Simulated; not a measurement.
# Sn2Ni2Co2, r2SCAN: a self-consistent calculation at fixed positions

Program: an electronic-structure code (development build), plane waves with its own PAW datasets. The cell matches entry 1524150 of the Crystallography Open Database, at 0.974 times its volume per atom.

## Input

Lengths are in Å, energies in eV and positions fractional. Keys for the starting density, mixing and convergence are left out.

```yaml
crystal:
  lattice:
    - [2.042142, 3.53709, 0.0]
    - [-2.042142, 3.53709, 0.0]
    - [0.0, 0.0, 5.162853]
  atoms:
    - { symbol: Sn, position: [0.3333, 0.3334, 0.25] }
    - { symbol: Sn, position: [0.6666, 0.6667, 0.75] }
    - { symbol: Ni, position: [0.3333, 0.3334, 0.75] }
    - { symbol: Ni, position: [0.6666, 0.6667, 0.25] }
    - { symbol: Co, position: [0.0, 0.0, 0.0] }
    - { symbol: Co, position: [0.0, 0.0, 0.5] }
kpoints:
  mp_grid: { grid: [5, 5, 4], shift: [0.0, 0.0, 0.0] }
magnetization:
  spin_polarized: false
scf:
  occupations: { method: fermi_dirac, width: 0.0329 }
  lower_state_search: "off"
hamiltonian:
  pseudopotentials: { kind: paw }
  xc: r2scan
basis:
  ecutwfc: 500
```

## Result

- Free energy: -34029.8245 eV per cell, -5671.6374 eV per atom (its zero depends on the PAW datasets)
- Energy extrapolated to zero smearing: -34029.8144 eV per cell
- Valence electrons: 98
- k-points at the start of the run: 27
- Spin: not polarised

Electrons near each atom are the smooth valence density's integral over a sphere (radii in Å: Sn 1.40, Ni 1.38, Co 1.39). The spheres may overlap, only waves up to 11 Å⁻¹ are summed, and the values aren't ionic charges.

| Atom | Electrons |
|---|---|
| Sn 1 | 12.77 |
| Sn 2 | 12.77 |
| Ni 3 | 18.24 |
| Ni 4 | 18.24 |
| Co 5 | 16.89 |
| Co 6 | 16.89 |

Long-wave Fourier components of the smooth valence density, as its integral over the cell times exp(-iG·r), in electrons:

| h k l | d, Å | Re | Im |
|---|---|---|---|
| 0 1 0 | 3.537 | 3.36 | 0.01 |
| 1 0 0 | 3.537 | 3.36 | -0.01 |
| 1 1 0 | 3.537 | 3.37 | 0.00 |
| 0 1 1 | 2.918 | 9.59 | 0.00 |
| 0 1 -1 | 2.918 | -9.59 | 0.00 |
| 1 0 1 | 2.918 | 9.59 | 0.00 |
| 1 0 -1 | 2.918 | -9.59 | 0.00 |
| 1 1 1 | 2.918 | -9.59 | 0.00 |
| 1 1 -1 | 2.918 | 9.59 | 0.00 |
| 0 0 2 | 2.581 | -16.3 | 0.00 |
| 0 1 2 | 2.085 | 36.2 | -0.01 |
| 0 1 -2 | 2.085 | 36.2 | -0.01 |
| 1 0 2 | 2.085 | 36.2 | 0.01 |
| 1 0 -2 | 2.085 | 36.2 | 0.01 |

This state isn't known to be the ground state.
